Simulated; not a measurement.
# InNa3N, PBE: a self-consistent calculation at fixed positions

Program: an electronic-structure code (development build), plane waves with its own PAW datasets. The cell is a known structure type with other elements put in, then strained and with its atoms displaced. It was generated, and needn't be a real material.

## Input

Lengths are in Å, energies in eV and positions fractional. Keys for the starting density, mixing and convergence are left out.

```yaml
crystal:
  lattice:
    - [4.423321, -0.042733, 0.016135]
    - [-0.042733, 4.384168, 0.020758]
    - [0.016135, 0.020758, 4.383209]
  atoms:
    - { symbol: In, position: [0.000608, 0.00559, 0.007822] }
    - { symbol: Na, position: [0.507014, 0.499306, 0.995112] }
    - { symbol: Na, position: [0.985777, 0.494035, 0.475505] }
    - { symbol: Na, position: [0.519091, 0.002967, 0.483226] }
    - { symbol: "N", position: [0.491864, 0.540653, 0.448596] }
kpoints:
  mp_grid: { grid: [4, 4, 4], shift: [0.5, 0.5, 0.5] }
magnetization:
  spin_polarized: false
scf:
  occupations: { method: fermi_dirac }
  lower_state_search: "off"
hamiltonian:
  pseudopotentials: { kind: paw }
  xc: pbe
basis:
  ecutwfc: 420
```

## Result

- Free energy: -10438.2867 eV per cell, -2087.6573 eV per atom (its zero depends on the PAW datasets)
- Energy extrapolated to zero smearing: -10438.2492 eV per cell
- Valence electrons: 45
- k-points at the start of the run: 32
- Spin: not polarised

Electrons near each atom are the smooth valence density's integral over a sphere (radii in Å: In 1.40, Na 1.40, N 1.02). The spheres may overlap, only waves up to 11 Å⁻¹ are summed, and the values aren't ionic charges.

| Atom | Electrons |
|---|---|
| In 1 | 11.43 |
| Na 2 | 8.76 |
| Na 3 | 8.65 |
| Na 4 | 8.73 |
| N 5 | 4.64 |

Long-wave Fourier components of the smooth valence density, as its integral over the cell times exp(-iG·r), in electrons:

| h k l | d, Å | Re | Im |
|---|---|---|---|
| 1 0 0 | 4.423 | -2.22 | 1.65 |
| 0 1 0 | 4.383 | -2.14 | 0.33 |
| 0 0 1 | 4.383 | -1.94 | -3.63 |
| 1 -1 0 | 3.144 | 4.57 | 1.37 |
| 1 0 1 | 3.125 | 4.60 | -0.71 |
| 0 1 1 | 3.114 | 4.49 | 0.05 |
| 1 0 -1 | 3.102 | 4.33 | -1.18 |
| 0 1 -1 | 3.085 | 3.99 | -1.64 |
| 1 1 0 | 3.083 | 4.61 | -1.22 |
| 1 -1 -1 | 2.557 | 21.9 | -1.81 |
| 1 -1 1 | 2.553 | 22.5 | -0.61 |
| 1 1 1 | 2.536 | 21.8 | 0.55 |
| 1 1 -1 | 2.508 | 22.1 | -0.60 |
| 2 0 0 | 2.211 | 24.6 | -0.65 |

This state isn't known to be the ground state.
